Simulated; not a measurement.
# ZrF2, B3LYP5: a self-consistent calculation at fixed positions

Program: an electronic-structure code (development build), plane waves with its own PAW datasets. The system is an isolated atom, molecule or cluster in a periodic box.

## Input

Lengths are in Å, energies in eV and positions fractional. Keys for the starting density, mixing and convergence are left out.

```yaml
crystal:
  lattice:
    - [12.808151, 0.0, 0.0]
    - [0.0, 12.808151, 0.0]
    - [0.0, 0.0, 12.808151]
  atoms:
    - { symbol: Zr, position: [0.5, 0.5, 0.5] }
    - { symbol: F, position: [0.5, 0.5, 0.663260761] }
    - { symbol: F, position: [0.5, 0.5, 0.336739239] }
kpoints:
  mp_grid: { grid: [1, 1, 1], shift: [0, 0, 0] }
magnetization:
  spin_polarized: false
scf:
  occupations: { method: fermi_dirac }
hamiltonian:
  pseudopotentials: { kind: paw }
  xc: b3lyp5
basis:
  ecutwfc: 420
```

## Result

- Free energy: -5810.0887 eV per cell, -1936.6962 eV per atom (its zero depends on the PAW datasets)
- Valence electrons: 26
- k-points at the start of the run: 1
- Spin: not polarised

Electrons near each atom are the smooth valence density's integral over a sphere (radii in Å: Zr 1.40, F 0.96). The spheres may overlap, only waves up to 11 Å⁻¹ are summed, and the values aren't ionic charges.

| Atom | Electrons |
|---|---|
| Zr 1 | 9.56 |
| F 2 | 6.66 |
| F 3 | 6.66 |

Long-wave Fourier components of the smooth valence density, as its integral over the cell times exp(-iG·r), in electrons:

| h k l | d, Å | Re | Im |
|---|---|---|---|
| 0 0 1 | 12.808 | -18.2 | 0.00 |
| 0 1 0 | 12.808 | -25.2 | 0.00 |
| 1 0 0 | 12.808 | -25.2 | 0.00 |
| 0 1 1 | 9.057 | 17.6 | 0.00 |
| 0 1 -1 | 9.057 | 17.6 | 0.00 |
| 1 0 1 | 9.057 | 17.6 | 0.00 |
| 1 0 -1 | 9.057 | 17.6 | 0.00 |
| 1 1 0 | 9.057 | 24.5 | 0.00 |
| 1 -1 0 | 9.057 | 24.5 | 0.00 |
| 1 1 1 | 7.395 | -17.0 | 0.00 |
| 1 1 -1 | 7.395 | -17.0 | 0.00 |
| 1 -1 1 | 7.395 | -17.0 | 0.00 |
| 1 -1 -1 | 7.395 | -17.0 | 0.00 |
| 0 0 2 | 6.404 | 3.01 | 0.00 |

This state isn't known to be the ground state.
